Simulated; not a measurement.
# YRu3Si2, PBE: a self-consistent calculation at fixed positions

Program: an electronic-structure code (development build), plane waves with its own PAW datasets. The cell is a known structure type with other elements put in, then strained and with its atoms displaced. It was generated, and needn't be a real material.

## Input

Lengths are in Å, energies in eV and positions fractional. Keys for the starting density, mixing and convergence are left out.

```yaml
crystal:
  lattice:
    - [6.04858, 0.062132, -0.026386]
    - [-2.970482, 5.220934, -0.066299]
    - [-0.014485, -0.050388, 3.229376]
  atoms:
    - { symbol: "Y", position: [0.001691, 0.00513, 0.017019] }
    - { symbol: Ru, position: [0.499909, 0.995471, 0.506632] }
    - { symbol: Ru, position: [0.494095, 0.505583, 0.507448] }
    - { symbol: Ru, position: [0.999273, 0.503848, 0.499018] }
    - { symbol: Si, position: [0.333107, 0.665143, 0.996709] }
    - { symbol: Si, position: [0.676596, 0.342912, 0.012356] }
kpoints:
  mp_grid: { grid: [4, 4, 6], shift: [0.5, 0.5, 0.0] }
magnetization:
  spin_polarized: false
scf:
  occupations: { method: fermi_dirac, width: 0.028 }
  lower_state_search: "off"
hamiltonian:
  pseudopotentials: { kind: paw }
  xc: pbe
basis:
  ecutwfc: 420
```

## Result

- Free energy: -22759.5853 eV per cell, -3793.2642 eV per atom (its zero depends on the PAW datasets)
- Energy extrapolated to zero smearing: -22759.5828 eV per cell
- Valence electrons: 67
- k-points at the start of the run: 48
- Spin: not polarised

Electrons near each atom are the smooth valence density's integral over a sphere (radii in Å: Y 1.40, Ru 1.40, Si 1.40). The spheres may overlap, only waves up to 11 Å⁻¹ are summed, and the values aren't ionic charges.

| Atom | Electrons |
|---|---|
| Y 1 | 8.72 |
| Ru 2 | 15.31 |
| Ru 3 | 15.39 |
| Ru 4 | 15.38 |
| Si 5 | 4.26 |
| Si 6 | 4.07 |

Long-wave Fourier components of the smooth valence density, as its integral over the cell times exp(-iG·r), in electrons:

| h k l | d, Å | Re | Im |
|---|---|---|---|
| 1 0 0 | 5.287 | -7.74 | -0.46 |
| 0 1 0 | 5.249 | -8.02 | 0.99 |
| 1 -1 0 | 5.195 | -7.86 | 1.16 |
| 0 0 1 | 3.228 | -22.7 | 0.17 |
| 1 1 0 | 3.056 | -2.46 | -0.45 |
| 2 -1 0 | 3.024 | -2.44 | -1.71 |
| 1 -2 0 | 3.003 | -2.46 | 0.33 |
| 0 1 -1 | 2.788 | 12.9 | -0.45 |
| 1 0 -1 | 2.784 | 12.8 | 1.62 |
| 1 -1 1 | 2.752 | 12.6 | -0.90 |
| 1 -1 -1 | 2.732 | 12.7 | -0.16 |
| 1 0 1 | 2.728 | 12.7 | -1.06 |
| 0 1 1 | 2.713 | 12.4 | -1.34 |
| 2 0 0 | 2.643 | 29.0 | 0.72 |

This state isn't known to be the ground state.
